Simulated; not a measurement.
# ClLuO4Bi2Br2N2Hf2, BLYP: a self-consistent calculation at fixed positions

Program: an electronic-structure code (development build), plane waves with its own PAW datasets. The cell is a stack of two films. It was generated, and needn't be a real material.

## Input

Lengths are in Å, energies in eV and positions fractional. Keys for the starting density, mixing and convergence are left out.

```yaml
crystal:
  lattice:
    - [3.75165, -0.006702, 0.014292]
    - [0.007206, -4.038625, 0.014875]
    - [0.070421, -0.068161, 18.741979]
  atoms:
    - { symbol: Cl, position: [0.047229, 0.907469, 0.051063] }
    - { symbol: Lu, position: [0.017348, 0.845231, 0.294972] }
    - { symbol: O, position: [0.99671, 0.347063, 0.217223] }
    - { symbol: O, position: [0.513599, 0.873398, 0.220592] }
    - { symbol: O, position: [0.014774, 0.358997, 0.370549] }
    - { symbol: O, position: [0.513303, 0.863577, 0.36943] }
    - { symbol: Bi, position: [0.475957, 0.373507, 0.160932] }
    - { symbol: Bi, position: [0.445675, 0.378548, 0.437698] }
    - { symbol: Br, position: [0.087562, 0.767006, 0.912241] }
    - { symbol: Br, position: [0.616527, 0.287586, 0.591639] }
    - { symbol: "N", position: [0.161594, 0.775923, 0.734916] }
    - { symbol: "N", position: [0.646636, 0.312217, 0.770563] }
    - { symbol: Hf, position: [0.660898, 0.761915, 0.798043] }
    - { symbol: Hf, position: [0.088184, 0.301633, 0.70899] }
kpoints:
  mp_grid: { grid: [5, 5, 1], shift: [0.0, 0.0, 0.5] }
magnetization:
  spin_polarized: false
scf:
  occupations: { method: fermi_dirac }
  lower_state_search: "off"
hamiltonian:
  pseudopotentials: { kind: paw }
  xc: blyp
basis:
  ecutwfc: 420
```

## Result

- Free energy: -80831.8591 eV per cell, -5773.7042 eV per atom (its zero depends on the PAW datasets)
- Energy extrapolated to zero smearing: -80831.8238 eV per cell
- Valence electrons: 162
- k-points at the start of the run: 13
- Spin: not polarised

Electrons near each atom are the smooth valence density's integral over a sphere (radii in Å: Cl 1.28, Lu 1.40, O 0.95, Bi 1.40, Br 1.40, N 1.02, Hf 1.40). The spheres may overlap, only waves up to 11 Å⁻¹ are summed, and the values aren't ionic charges.

| Atom | Electrons |
|---|---|
| Cl 1 | 6.17 |
| Lu 2 | 22.82 |
| O 3 | 5.74 |
| O 4 | 5.69 |
| O 5 | 5.68 |
| O 6 | 5.63 |
| Bi 7 | 12.74 |
| Bi 8 | 12.76 |
| Br 9 | 6.08 |
| Br 10 | 6.15 |
| N 11 | 5.08 |
| N 12 | 5.19 |
| Hf 13 | 24.36 |
| Hf 14 | 24.33 |

Long-wave Fourier components of the smooth valence density, as its integral over the cell times exp(-iG·r), in electrons:

| h k l | d, Å | Re | Im |
|---|---|---|---|
| 0 0 1 | 18.741 | -10.5 | 2.09 |
| 0 0 2 | 9.371 | -68.2 | 15.3 |
| 0 0 3 | 6.247 | 3.53 | -29.2 |
| 0 0 4 | 4.685 | 21.0 | -0.03 |
| 0 1 0 | 4.038 | -4.69 | 5.67 |
| 0 1 1 | 3.954 | 13.0 | 7.18 |
| 0 1 -1 | 3.942 | 0.34 | 27.3 |
| 1 0 0 | 3.752 | 11.4 | -0.79 |
| 0 0 5 | 3.748 | 3.59 | 11.1 |
| 0 1 2 | 3.719 | -38.0 | -3.69 |
| 0 1 -2 | 3.699 | 30.1 | -22.1 |
| 1 0 1 | 3.684 | -10.6 | 3.64 |
| 1 0 -1 | 3.673 | 9.93 | 8.15 |
| 1 0 2 | 3.492 | -29.7 | -5.40 |

This state isn't known to be the ground state.
